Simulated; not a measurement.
# Tl4C4, PBE: a self-consistent calculation at fixed positions

Program: an electronic-structure code (development build), plane waves with its own PAW datasets. The cell is strained, with displaced atoms. It was generated, and needn't be a real material.

## Input

Lengths are in Å, energies in eV and positions fractional. Keys for the starting density, mixing and convergence are left out.

```yaml
crystal:
  lattice:
    - [7.69425, 3.996857, 0.009931]
    - [-0.11176, 8.217234, 0.127014]
    - [-0.026788, 0.063507, 3.788748]
  atoms:
    - { symbol: Tl, position: [0.994272, 0.986564, 0.948678] }
    - { symbol: Tl, position: [0.008089, 0.486648, 0.002058] }
    - { symbol: Tl, position: [0.507646, 0.246907, 0.025317] }
    - { symbol: Tl, position: [0.506915, 0.757366, 0.006034] }
    - { symbol: C, position: [0.250541, 0.136635, 0.503238] }
    - { symbol: C, position: [0.251211, 0.606213, 0.52222] }
    - { symbol: C, position: [0.752177, 0.361694, 0.506371] }
    - { symbol: C, position: [0.753442, 0.891996, 0.525992] }
kpoints:
  mp_grid: { grid: [3, 3, 5], shift: [0.0, 0.5, 0.5] }
magnetization:
  spin_polarized: false
scf:
  occupations: { method: fermi_dirac }
  lower_state_search: "off"
hamiltonian:
  pseudopotentials: { kind: paw }
  xc: pbe
basis:
  ecutwfc: 420
```

## Result

- Free energy: -46755.0941 eV per cell, -5844.3868 eV per atom (its zero depends on the PAW datasets)
- Energy extrapolated to zero smearing: -46754.9096 eV per cell
- Valence electrons: 68
- k-points at the start of the run: 23
- Spin: not polarised

Electrons near each atom are the smooth valence density's integral over a sphere (radii in Å: Tl 1.40, C 1.06). The spheres may overlap, only waves up to 11 Å⁻¹ are summed, and the values aren't ionic charges.

| Atom | Electrons |
|---|---|
| Tl 1 | 11.08 |
| Tl 2 | 11.08 |
| Tl 3 | 11.08 |
| Tl 4 | 11.08 |
| C 5 | 2.94 |
| C 6 | 2.94 |
| C 7 | 2.94 |
| C 8 | 2.95 |

Long-wave Fourier components of the smooth valence density, as its integral over the cell times exp(-iG·r), in electrons:

| h k l | d, Å | Re | Im |
|---|---|---|---|
| 1 0 0 | 7.747 | 0.10 | 0.89 |
| 0 1 0 | 7.340 | 0.76 | -1.02 |
| 1 1 0 | 7.174 | -0.73 | 2.01 |
| 1 -1 0 | 4.428 | -0.54 | 1.63 |
| 2 1 0 | 4.319 | 0.37 | 2.39 |
| 1 2 0 | 4.106 | 24.1 | 1.58 |
| 2 0 0 | 3.874 | 23.2 | -1.57 |
| 0 0 1 | 3.787 | 22.4 | 1.90 |
| 0 2 0 | 3.670 | 0.18 | 3.23 |
| 2 2 0 | 3.587 | -0.58 | 4.39 |
| 1 0 -1 | 3.420 | -0.22 | -3.34 |
| 0 1 1 | 3.414 | -1.40 | 3.32 |
| 1 0 1 | 3.385 | -0.48 | 4.44 |
| 1 1 1 | 3.380 | -0.79 | 2.46 |

This state isn't known to be the ground state.
